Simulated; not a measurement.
# I4Tl2Ag2, a composed functional: a self-consistent calculation at fixed positions

Program: an electronic-structure code (development build), plane waves with its own PAW datasets. The cell is strained, with displaced atoms. It was generated, and needn't be a real material.

## Input

Lengths are in Å, energies in eV and positions fractional. Keys for the starting density, mixing and convergence are left out.

```yaml
crystal:
  lattice:
    - [-4.211032, 4.180855, 3.868651]
    - [4.168111, -4.179445, 3.820384]
    - [4.296892, 4.265305, -3.867116]
  atoms:
    - { symbol: I, position: [0.720583, 0.202803, 0.899969] }
    - { symbol: I, position: [0.178019, 0.309783, 0.508071] }
    - { symbol: I, position: [0.314977, 0.830946, 0.135018] }
    - { symbol: I, position: [0.805237, 0.680724, 0.47076] }
    - { symbol: Tl, position: [0.266438, 0.277937, 0.013543] }
    - { symbol: Tl, position: [0.756287, 0.747992, 0.990699] }
    - { symbol: Ag, position: [0.238091, 0.721734, 0.501199] }
    - { symbol: Ag, position: [0.780437, 0.262294, 0.520106] }
kpoints:
  mp_grid: { grid: [3, 3, 3], shift: [0.5, 0.0, 0.5] }
magnetization:
  spin_polarized: false
scf:
  occupations: { method: fermi_dirac }
  lower_state_search: "off"
hamiltonian:
  pseudopotentials: { kind: paw }
  xc: { exchange: slater, correlation: none }
basis:
  ecutwfc: 420
```

## Result

- Free energy: -65373.9941 eV per cell, -8171.7493 eV per atom (its zero depends on the PAW datasets)
- Energy extrapolated to zero smearing: -65373.9941 eV per cell
- Valence electrons: 132
- k-points at the start of the run: 14
- Spin: not polarised

Electrons near each atom are the smooth valence density's integral over a sphere (radii in Å: I 1.40, Tl 1.40, Ag 1.40). The spheres may overlap, only waves up to 11 Å⁻¹ are summed, and the values aren't ionic charges.

| Atom | Electrons |
|---|---|
| I 1 | 14.99 |
| I 2 | 15.04 |
| I 3 | 14.99 |
| I 4 | 15.01 |
| Tl 5 | 11.11 |
| Tl 6 | 11.10 |
| Ag 7 | 17.87 |
| Ag 8 | 17.89 |

Long-wave Fourier components of the smooth valence density, as its integral over the cell times exp(-iG·r), in electrons:

| h k l | d, Å | Re | Im |
|---|---|---|---|
| 0 0 1 | 6.040 | -19.8 | -2.34 |
| 1 -1 0 | 5.918 | -21.1 | 4.48 |
| 1 0 -1 | 5.723 | -3.53 | 0.08 |
| 1 0 0 | 5.687 | 6.58 | 1.35 |
| 0 1 -1 | 5.684 | 0.47 | -0.06 |
| 0 1 0 | 5.660 | -6.33 | -1.58 |
| 1 -1 -1 | 4.232 | 16.1 | -1.94 |
| 1 -1 1 | 4.222 | 7.95 | -4.72 |
| 1 1 -1 | 3.844 | 2.69 | -1.54 |
| 1 0 -2 | 3.430 | 35.9 | 1.13 |
| 0 1 -2 | 3.420 | -22.8 | -1.91 |
| 1 0 1 | 3.407 | -31.6 | 4.24 |
| 0 1 1 | 3.404 | 33.4 | -3.11 |
| 2 -1 -1 | 3.386 | -29.3 | -0.40 |

This state isn't known to be the ground state.
